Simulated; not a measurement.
# TmPd, PBEsol: a self-consistent calculation at fixed positions

Program: an electronic-structure code (development build), plane waves with its own PAW datasets. The cell is a crystal's, with a point defect. It was generated, and needn't be a real material.

## Input

Lengths are in Å, energies in eV and positions fractional. Keys for the starting density, mixing and convergence are left out.

```yaml
crystal:
  lattice:
    - [3.424094, -0.106743, -0.058926]
    - [-0.106743, 3.364056, -0.028491]
    - [-0.058926, -0.028491, 3.405344]
  atoms:
    - { symbol: Tm, position: [0.95948, 0.999334, 0.995392] }
    - { symbol: Pd, position: [0.505914, 0.461741, 0.55373] }
kpoints:
  mp_grid: { grid: [5, 5, 5], shift: [0.0, 0.5, 0.0] }
magnetization:
  spin_polarized: false
scf:
  occupations: { method: fermi_dirac }
  lower_state_search: "off"
hamiltonian:
  pseudopotentials: { kind: paw }
  xc: pbesol
basis:
  ecutwfc: 420
```

## Result

- Free energy: -19703.3926 eV per cell, -9851.6963 eV per atom (its zero depends on the PAW datasets)
- Energy extrapolated to zero smearing: -19703.1960 eV per cell
- Valence electrons: 41
- k-points at the start of the run: 63
- Spin: not polarised

Electrons near each atom are the smooth valence density's integral over a sphere (radii in Å: Tm 1.40, Pd 1.40). The spheres may overlap, only waves up to 11 Å⁻¹ are summed, and the values aren't ionic charges.

| Atom | Electrons |
|---|---|
| Tm 1 | 21.04 |
| Pd 2 | 17.40 |

Long-wave Fourier components of the smooth valence density, as its integral over the cell times exp(-iG·r), in electrons:

| h k l | d, Å | Re | Im |
|---|---|---|---|
| 1 0 0 | 3.417 | 3.55 | 4.75 |
| 0 0 1 | 3.403 | 4.81 | 4.75 |
| 0 1 0 | 3.359 | 4.47 | -2.95 |
| 1 -1 0 | 2.475 | 22.8 | 0.78 |
| 1 0 -1 | 2.455 | 22.7 | 5.95 |
| 0 1 -1 | 2.413 | 21.5 | 4.82 |
| 1 0 1 | 2.370 | 21.5 | 0.37 |
| 0 1 1 | 2.369 | 22.6 | -0.46 |
| 1 1 0 | 2.323 | 21.7 | 5.21 |
| 1 -1 -1 | 2.013 | 4.06 | 2.13 |
| 1 -1 1 | 1.990 | 5.23 | 7.39 |
| 1 1 -1 | 1.952 | 5.03 | -1.04 |
| 1 1 1 | 1.887 | 3.91 | 4.00 |
| 2 0 0 | 1.709 | 14.1 | 4.31 |

This state isn't known to be the ground state.
